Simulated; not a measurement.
# S3Bi4Cl4, r2SCAN: a self-consistent calculation at fixed positions

Program: an electronic-structure code (development build), plane waves with its own PAW datasets. The cell is a crystal's, with a point defect. It was generated, and needn't be a real material.

## Input

Lengths are in Å, energies in eV and positions fractional. Keys for the starting density, mixing and convergence are left out.

```yaml
crystal:
  lattice:
    - [7.918994, -0.17812, -0.160445]
    - [-0.09182, 4.225923, -0.085319]
    - [-0.206839, -0.213367, 10.054545]
  atoms:
    - { symbol: S, position: [0.860523, 0.275945, 0.958083] }
    - { symbol: S, position: [0.698057, 0.821173, 0.429534] }
    - { symbol: S, position: [0.242593, 0.767364, 0.028818] }
    - { symbol: Bi, position: [0.129975, 0.202891, 0.861062] }
    - { symbol: Bi, position: [0.368487, 0.720811, 0.356541] }
    - { symbol: Bi, position: [0.583552, 0.221865, 0.616957] }
    - { symbol: Bi, position: [0.865833, 0.76538, 0.131228] }
    - { symbol: Cl, position: [0.535275, 0.288891, 0.20862] }
    - { symbol: Cl, position: [0.975213, 0.771788, 0.661152] }
    - { symbol: Cl, position: [0.04018, 0.288478, 0.322736] }
    - { symbol: Cl, position: [0.468161, 0.825564, 0.816396] }
kpoints:
  mp_grid: { grid: [3, 4, 2], shift: [0.5, 0.0, 0.0] }
magnetization:
  spin_polarized: true
scf:
  occupations: { method: fermi_dirac }
hamiltonian:
  pseudopotentials: { kind: paw }
  xc: r2scan
total_charge: 1
basis:
  ecutwfc: 500
```

## Result

- Free energy: -56705.8546 eV per cell, -5155.0777 eV per atom (its zero depends on the PAW datasets)
- Energy extrapolated to zero smearing: -56705.8310 eV per cell
- Valence electrons: 105
- k-points at the start of the run: 14
- Spin: collinear
- Total spin moment of the cell: about 0.9 μB

Electrons near each atom are the smooth valence density's integral over a sphere (radii in Å: S 1.32, Bi 1.40, Cl 1.28). The spheres may overlap, only waves up to 11 Å⁻¹ are summed, and the values aren't ionic charges. The spin moments are the program's own, from other spheres that don't overlap.

| Atom | Electrons | Spin moment, μB |
|---|---|---|
| S 1 | 5.33 | 0.01 |
| S 2 | 5.10 | 0.02 |
| S 3 | 5.08 | 0.04 |
| Bi 4 | 12.61 | 0.00 |
| Bi 5 | 12.44 | 0.05 |
| Bi 6 | 12.48 | 0.16 |
| Bi 7 | 12.43 | 0.00 |
| Cl 8 | 6.13 | 0.05 |
| Cl 9 | 6.11 | 0.04 |
| Cl 10 | 6.11 | 0.01 |
| Cl 11 | 6.12 | 0.01 |

Long-wave Fourier components of the smooth valence density, as its integral over the cell times exp(-iG·r), in electrons:

| h k l | d, Å | Re | Im |
|---|---|---|---|
| 0 0 1 | 10.042 | 3.23 | -3.67 |
| 1 0 0 | 7.908 | -0.45 | 0.47 |
| 1 0 -1 | 6.344 | 16.6 | -5.51 |
| 1 0 1 | 6.089 | 21.8 | -2.62 |
| 0 0 2 | 5.021 | -7.63 | 4.51 |
| 1 0 -2 | 4.322 | -21.9 | 4.01 |
| 0 1 0 | 4.220 | 5.98 | 3.56 |
| 1 0 2 | 4.160 | 27.1 | 4.88 |
| 2 0 0 | 3.954 | 12.5 | 0.96 |
| 0 1 -1 | 3.951 | -13.6 | -8.96 |
| 0 1 1 | 3.832 | 16.2 | 6.51 |
| 1 -1 0 | 3.795 | -1.10 | 1.90 |
| 2 0 -1 | 3.733 | -25.5 | 0.36 |
| 1 1 0 | 3.655 | 0.94 | 0.33 |

This state isn't known to be the ground state.
